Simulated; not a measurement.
# Sb4Te4I4, PBE: a self-consistent calculation at fixed positions

Program: an electronic-structure code (development build), plane waves with its own PAW datasets. The cell is strained, with displaced atoms. It was generated, and needn't be a real material.

## Input

Lengths are in Å, energies in eV and positions fractional. Keys for the starting density, mixing and convergence are left out.

```yaml
crystal:
  lattice:
    - [7.386595, 0.028448, -0.024024]
    - [0.409149, 5.860742, 4.06335]
    - [-2.331819, -1.916772, 8.004073]
  atoms:
    - { symbol: Sb, position: [0.78381, 0.507645, 0.304447] }
    - { symbol: Sb, position: [0.751981, 0.501842, 0.807009] }
    - { symbol: Sb, position: [0.273881, 0.5253, 0.206426] }
    - { symbol: Sb, position: [0.2249, 0.467636, 0.705029] }
    - { symbol: Te, position: [0.08683, 0.283636, 0.445595] }
    - { symbol: Te, position: [0.1144, 0.277071, 0.980136] }
    - { symbol: Te, position: [0.868539, 0.724925, 0.033202] }
    - { symbol: Te, position: [0.893768, 0.761683, 0.522373] }
    - { symbol: I, position: [0.592466, 0.187705, 0.132662] }
    - { symbol: I, position: [0.6193, 0.218418, 0.586096] }
    - { symbol: I, position: [0.362674, 0.807032, 0.404172] }
    - { symbol: I, position: [0.401938, 0.78724, 0.903448] }
kpoints:
  mp_grid: { grid: [3, 3, 3], shift: [0.5, 0.0, 0.0] }
magnetization:
  spin_polarized: false
scf:
  occupations: { method: fermi_dirac }
  lower_state_search: "off"
hamiltonian:
  pseudopotentials: { kind: paw }
  xc: pbe
basis:
  ecutwfc: 420
```

## Result

- Free energy: -83909.3738 eV per cell, -6992.4478 eV per atom (its zero depends on the PAW datasets)
- Energy extrapolated to zero smearing: -83909.3646 eV per cell
- Valence electrons: 192
- k-points at the start of the run: 14
- Spin: not polarised

Electrons near each atom are the smooth valence density's integral over a sphere (radii in Å: Sb 1.40, Te 1.40, I 1.40). The spheres may overlap, only waves up to 11 Å⁻¹ are summed, and the values aren't ionic charges.

| Atom | Electrons |
|---|---|
| Sb 1 | 13.29 |
| Sb 2 | 12.94 |
| Sb 3 | 12.89 |
| Sb 4 | 13.02 |
| Te 5 | 14.30 |
| Te 6 | 14.17 |
| Te 7 | 14.19 |
| Te 8 | 14.05 |
| I 9 | 15.06 |
| I 10 | 15.08 |
| I 11 | 15.06 |
| I 12 | 15.07 |

Long-wave Fourier components of the smooth valence density, as its integral over the cell times exp(-iG·r), in electrons:

| h k l | d, Å | Re | Im |
|---|---|---|---|
| 0 0 1 | 7.658 | -2.27 | -7.56 |
| 1 0 0 | 7.000 | 0.45 | 0.94 |
| 0 1 0 | 6.643 | -40.8 | 0.56 |
| 0 1 1 | 6.273 | -3.03 | 1.50 |
| 1 0 -1 | 6.234 | -4.09 | -1.82 |
| 1 1 0 | 5.276 | -19.2 | -0.17 |
| 1 -1 -1 | 4.924 | 8.49 | -1.61 |
| 1 0 1 | 4.509 | -5.82 | -0.80 |
| 1 -1 0 | 4.462 | -19.0 | 1.52 |
| 1 1 1 | 4.454 | -4.58 | -5.38 |
| 0 1 -1 | 4.303 | -2.49 | 5.09 |
| 1 1 -1 | 4.243 | -9.61 | -3.41 |
| 0 1 2 | 4.007 | 5.63 | 1.03 |
| 1 0 -2 | 3.917 | 4.23 | -3.64 |

This state isn't known to be the ground state.
